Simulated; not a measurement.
# Li4Sb6La6, a composed functional: a self-consistent calculation at fixed positions

Program: an electronic-structure code (development build), plane waves with its own PAW datasets. The cell is a known structure type with other elements put in, then strained and with its atoms displaced. It was generated, and needn't be a real material.

## Input

Lengths are in Å, energies in eV and positions fractional. Keys for the starting density, mixing and convergence are left out.

```yaml
crystal:
  lattice:
    - [4.274291, -0.031116, -0.015249]
    - [2.178311, -5.634195, -0.003011]
    - [0.054124, 0.012379, -15.145245]
  atoms:
    - { symbol: Li, position: [0.724116, 0.597844, 0.932467] }
    - { symbol: Li, position: [0.258561, 0.395104, 0.423317] }
    - { symbol: Li, position: [0.303936, 0.402286, 0.084131] }
    - { symbol: Li, position: [0.697591, 0.630626, 0.578313] }
    - { symbol: Sb, position: [0.154616, 0.712813, 0.952854] }
    - { symbol: Sb, position: [0.853309, 0.23283, 0.453737] }
    - { symbol: Sb, position: [0.883621, 0.224257, 0.050355] }
    - { symbol: Sb, position: [0.116562, 0.781689, 0.545904] }
    - { symbol: La, position: [0.523021, 0.106774, 0.894185] }
    - { symbol: La, position: [0.577183, 0.87119, 0.401187] }
    - { symbol: La, position: [0.564572, 0.857372, 0.093954] }
    - { symbol: La, position: [0.443806, 0.135671, 0.617757] }
    - { symbol: La, position: [0.141519, 0.696053, 0.733822] }
    - { symbol: La, position: [0.89009, 0.281384, 0.260392] }
    - { symbol: Sb, position: [0.854775, 0.3574, 0.743803] }
    - { symbol: Sb, position: [0.14671, 0.660178, 0.259235] }
kpoints:
  mp_grid: { grid: [5, 3, 2], shift: [0.5, 0.0, 0.0] }
magnetization:
  spin_polarized: false
scf:
  occupations: { method: cold, width: 0.0136 }
  lower_state_search: "off"
hamiltonian:
  pseudopotentials: { kind: paw }
  xc: { exchange: { rpw86: 0.12, slater: 0.88 }, correlation: pbe }
basis:
  ecutwfc: 420
```

## Result

- Free energy: -74944.5967 eV per cell, -4684.0373 eV per atom (its zero depends on the PAW datasets)
- Energy extrapolated to zero smearing: -74944.5966 eV per cell
- Valence electrons: 168
- k-points at the start of the run: 16
- Spin: not polarised

Electrons near each atom are the smooth valence density's integral over a sphere (radii in Å: Li 1.40, Sb 1.40, La 1.40). The spheres may overlap, only waves up to 11 Å⁻¹ are summed, and the values aren't ionic charges.

| Atom | Electrons |
|---|---|
| Li 1 | 3.59 |
| Li 2 | 3.34 |
| Li 3 | 3.28 |
| Li 4 | 3.40 |
| Sb 5 | 13.46 |
| Sb 6 | 13.45 |
| Sb 7 | 13.41 |
| Sb 8 | 13.50 |
| La 9 | 8.29 |
| La 10 | 8.38 |
| La 11 | 8.34 |
| La 12 | 8.35 |
| La 13 | 8.43 |
| La 14 | 8.33 |
| Sb 15 | 13.38 |
| Sb 16 | 13.28 |

Long-wave Fourier components of the smooth valence density, as its integral over the cell times exp(-iG·r), in electrons:

| h k l | d, Å | Re | Im |
|---|---|---|---|
| 0 0 1 | 15.145 | -2.60 | 1.02 |
| 0 0 2 | 7.572 | 15.6 | -0.94 |
| 0 1 0 | 5.618 | -1.89 | 1.53 |
| 0 1 -1 | 5.270 | -4.80 | 2.05 |
| 0 1 1 | 5.264 | -1.49 | -1.28 |
| 0 0 3 | 5.048 | 8.60 | -2.24 |
| 0 1 -2 | 4.516 | 20.5 | 3.94 |
| 0 1 2 | 4.508 | 19.3 | 0.32 |
| 1 1 0 | 4.014 | 22.2 | 4.14 |
| 1 0 0 | 3.975 | 26.4 | 2.68 |
| 1 1 1 | 3.886 | -2.34 | -0.83 |
| 1 1 -1 | 3.874 | -0.69 | 2.11 |
| 1 0 1 | 3.852 | -2.48 | -2.79 |
| 1 0 -1 | 3.838 | -2.87 | 1.85 |

This state isn't known to be the ground state.
